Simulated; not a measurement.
# Lu4Zn4, r2SCAN: a self-consistent calculation at fixed positions

Program: an electronic-structure code (development build), plane waves with its own PAW datasets. The cell is strained, with displaced atoms. It was generated, and needn't be a real material.

## Input

Lengths are in Å, energies in eV and positions fractional. Keys for the starting density, mixing and convergence are left out.

```yaml
crystal:
  lattice:
    - [3.569506, 0.029377, -3.519743]
    - [0.03264, 7.233596, -0.026115]
    - [3.628304, 0.003263, 3.57854]
  atoms:
    - { symbol: Lu, position: [0.082525, 0.024731, 0.928746] }
    - { symbol: Lu, position: [0.992802, 0.507806, 0.017291] }
    - { symbol: Lu, position: [0.447845, 0.98138, 0.505192] }
    - { symbol: Lu, position: [0.542552, 0.496299, 0.487612] }
    - { symbol: Zn, position: [0.057035, 0.242779, 0.425645] }
    - { symbol: Zn, position: [0.952106, 0.74535, 0.506891] }
    - { symbol: Zn, position: [0.62754, 0.257546, 0.997248] }
    - { symbol: Zn, position: [0.525955, 0.718789, 0.03091] }
kpoints:
  mp_grid: { grid: [4, 3, 4], shift: [0.5, 0.0, 0.0] }
magnetization:
  spin_polarized: false
scf:
  occupations: { method: fermi_dirac }
  lower_state_search: "off"
hamiltonian:
  pseudopotentials: { kind: paw }
  xc: r2scan
basis:
  ecutwfc: 500
```

## Result

- Free energy: -72278.3272 eV per cell, -9034.7909 eV per atom (its zero depends on the PAW datasets)
- Energy extrapolated to zero smearing: -72278.2503 eV per cell
- Valence electrons: 148
- k-points at the start of the run: 24
- Spin: not polarised

Electrons near each atom are the smooth valence density's integral over a sphere (radii in Å: Lu 1.40, Zn 1.40). The spheres may overlap, only waves up to 11 Å⁻¹ are summed, and the values aren't ionic charges.

| Atom | Electrons |
|---|---|
| Lu 1 | 22.83 |
| Lu 2 | 22.87 |
| Lu 3 | 22.84 |
| Lu 4 | 22.80 |
| Zn 5 | 11.33 |
| Zn 6 | 11.27 |
| Zn 7 | 11.30 |
| Zn 8 | 11.27 |

Long-wave Fourier components of the smooth valence density, as its integral over the cell times exp(-iG·r), in electrons:

| h k l | d, Å | Re | Im |
|---|---|---|---|
| 0 1 0 | 7.233 | -2.93 | -0.48 |
| 0 0 1 | 5.096 | -1.23 | -0.14 |
| 1 0 0 | 5.012 | 1.28 | -2.18 |
| 0 1 1 | 4.168 | -5.94 | 8.05 |
| 0 1 -1 | 4.163 | -2.99 | -18.3 |
| 1 1 0 | 4.142 | -1.55 | -29.4 |
| 1 -1 0 | 4.098 | 1.62 | -17.3 |
| 0 2 0 | 3.617 | 37.5 | -6.47 |
| 1 0 1 | 3.598 | 40.5 | 5.91 |
| 1 0 -1 | 3.549 | 33.6 | -2.05 |
| 1 1 1 | 3.234 | 4.66 | 5.62 |
| 1 -1 1 | 3.210 | -2.74 | 9.43 |
| 1 1 -1 | 3.195 | 7.06 | -8.90 |
| 1 -1 -1 | 3.177 | -18.7 | -0.66 |

This state isn't known to be the ground state.
